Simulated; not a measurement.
# Tm2K2Sn4, PBE +U: a self-consistent calculation at fixed positions

Program: an electronic-structure code (development build), plane waves with its own PAW datasets. The cell is a known structure type with other elements put in, at an estimated volume. It was generated, and needn't be a real material.

## Input

Lengths are in Å, energies in eV and positions fractional. Keys for the starting density, mixing and convergence are left out.

```yaml
crystal:
  lattice:
    - [4.0723398, 0.0, 0.0]
    - [-4.0723408, 7.05351205, 0.0]
    - [-2.0361704, 1.17558534, 7.51803062]
  atoms:
    - { symbol: Tm, position: [0.5, 0.25, 0.5], spin: 2.0 }
    - { symbol: Tm, position: [0.5, 0.75, 0.5], spin: -2.0 }
    - { symbol: K, position: [0.0, 0.0, 0.0] }
    - { symbol: K, position: [0.0, 0.5, 0.0] }
    - { symbol: Sn, position: [0.23369, 0.383155, 0.70107] }
    - { symbol: Sn, position: [0.23369, 0.883155, 0.70107] }
    - { symbol: Sn, position: [0.76631, 0.116845, 0.29893] }
    - { symbol: Sn, position: [0.76631, 0.616845, 0.29893] }
kpoints:
  mp_grid: { grid: [5, 3, 3], shift: [0.5, 0.5, 0.0] }
magnetization:
  spin_polarized: true
scf:
  occupations: { method: fermi_dirac, width: 0.0446 }
hamiltonian:
  pseudopotentials: { kind: paw }
  xc: pbe
  hubbard: { projectors: atomic, sites: [{ species: Tm, l: f, u_eff: 4.6 }] }
basis:
  ecutwfc: 420
```

## Result

- Free energy: -52990.9171 eV per cell, -6623.8646 eV per atom (its zero depends on the PAW datasets)
- Energy extrapolated to zero smearing: -52990.8762 eV per cell
- Valence electrons: 120
- k-points at the start of the run: 23
- Spin: collinear
- Total spin moment of the cell: about 0.0 μB

Electrons near each atom are the smooth valence density's integral over a sphere (radii in Å: Tm 1.40, K 1.40, Sn 1.40). The spheres may overlap, only waves up to 11 Å⁻¹ are summed, and the values aren't ionic charges. The spin moments are the program's own, from other spheres that don't overlap.

| Atom | Electrons | Spin moment, μB |
|---|---|---|
| Tm 1 | 21.28 | 1.08 |
| Tm 2 | 21.28 | -1.08 |
| K 3 | 7.95 | 0.00 |
| K 4 | 7.95 | 0.00 |
| Sn 5 | 12.36 | -0.01 |
| Sn 6 | 12.36 | 0.01 |
| Sn 7 | 12.36 | -0.01 |
| Sn 8 | 12.36 | 0.01 |

Long-wave Fourier components of the smooth valence density, as its integral over the cell times exp(-iG·r), in electrons:

| h k l | d, Å | Re | Im |
|---|---|---|---|
| 0 0 1 | 7.518 | -42.1 | 0.00 |
| 0 0 2 | 3.759 | 15.7 | 0.00 |
| 0 2 0 | 3.484 | -19.0 | 0.00 |
| 1 -2 -1 | 3.484 | -19.0 | 0.00 |
| 1 0 0 | 3.484 | -19.0 | 0.00 |
| 0 2 1 | 3.366 | 9.78 | 0.00 |
| 1 -2 0 | 3.366 | 9.77 | 0.00 |
| 1 0 -1 | 3.366 | 9.80 | 0.00 |
| 0 2 -1 | 2.990 | 71.3 | 0.00 |
| 1 -2 -2 | 2.990 | 71.3 | 0.00 |
| 1 0 1 | 2.990 | 71.2 | 0.00 |
| 0 2 2 | 2.778 | -5.85 | 0.00 |
| 1 -2 1 | 2.778 | -5.84 | 0.00 |
| 1 0 -2 | 2.778 | -5.86 | 0.00 |

This state isn't known to be the ground state. An open f shell has many self-consistent states, and a run often ends in a higher one.
